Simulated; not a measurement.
# Sr2GaTaO6, PBE: a self-consistent calculation at fixed positions

Program: an electronic-structure code (development build), plane waves with its own PAW datasets. The cell matches entry 2100516 of the Crystallography Open Database, at 0.999 times its volume per atom.

## Input

Lengths are in Å, energies in eV and positions fractional. Keys for the starting density, mixing and convergence are left out.

```yaml
crystal:
  lattice:
    - [0.0, 5.573134, 0.0]
    - [5.573134, 0.0, 0.0]
    - [2.786567, 2.786567, -3.945846]
  atoms:
    - { symbol: Sr, position: [0.75, 0.25, 0.5] }
    - { symbol: Sr, position: [0.25, 0.75, 0.5] }
    - { symbol: Ga, position: [0.0, 0.0, 0.0] }
    - { symbol: Ta, position: [0.5, 0.5, 0.0] }
    - { symbol: O, position: [0.2499, 0.2499, 0.5002] }
    - { symbol: O, position: [0.7501, 0.7501, 0.4998] }
    - { symbol: O, position: [0.2327, 0.2671, 0.0] }
    - { symbol: O, position: [0.2671, 0.7673, 0.0] }
    - { symbol: O, position: [0.7673, 0.7329, 0.0] }
    - { symbol: O, position: [0.7329, 0.2327, 0.0] }
kpoints:
  mp_grid: { grid: [4, 4, 5], shift: [0.5, 0.5, 0.0] }
magnetization:
  spin_polarized: false
scf:
  occupations: { method: fermi_dirac, width: 0.0512 }
  lower_state_search: "off"
hamiltonian:
  pseudopotentials: { kind: paw }
  xc: pbe
basis:
  ecutwfc: 420
```

## Result

- Free energy: -24220.9183 eV per cell, -2422.0918 eV per atom (its zero depends on the PAW datasets)
- Energy extrapolated to zero smearing: -24220.9183 eV per cell
- Valence electrons: 82
- k-points at the start of the run: 40
- Spin: not polarised

Electrons near each atom are the smooth valence density's integral over a sphere (radii in Å: Sr 1.40, Ga 1.40, Ta 1.40, O 0.95). The spheres may overlap, only waves up to 11 Å⁻¹ are summed, and the values aren't ionic charges.

| Atom | Electrons |
|---|---|
| Sr 1 | 8.05 |
| Sr 2 | 8.05 |
| Ga 3 | 12.98 |
| Ta 4 | 12.06 |
| O 5 | 5.77 |
| O 6 | 5.77 |
| O 7 | 5.77 |
| O 8 | 5.77 |
| O 9 | 5.77 |
| O 10 | 5.77 |

Long-wave Fourier components of the smooth valence density, as the integral over the cell of the density times exp(-iG·r), in electrons:

| h k l | d, Å | Re | Im |
|---|---|---|---|
| 0 1 0 | 4.552 | 1.54 | 0.00 |
| 0 1 1 | 4.552 | 1.54 | 0.00 |
| 1 0 0 | 4.552 | 1.54 | 0.00 |
| 1 0 1 | 4.552 | 1.54 | 0.00 |
| 0 0 1 | 3.946 | 16.6 | 0.00 |
| 1 1 1 | 3.941 | 16.3 | 0.00 |
| 1 -1 0 | 3.941 | 16.3 | 0.00 |
| 1 1 0 | 2.788 | 14.1 | 0.00 |
| 1 1 2 | 2.788 | 14.1 | 0.00 |
| 1 -1 1 | 2.788 | 14.1 | 0.00 |
| 1 -1 -1 | 2.788 | 14.1 | 0.00 |
| 0 2 1 | 2.787 | 14.7 | 0.00 |
| 2 0 1 | 2.787 | 14.7 | 0.00 |
| 0 1 2 | 2.379 | 3.16 | 0.00 |

This state isn't known to be the ground state.
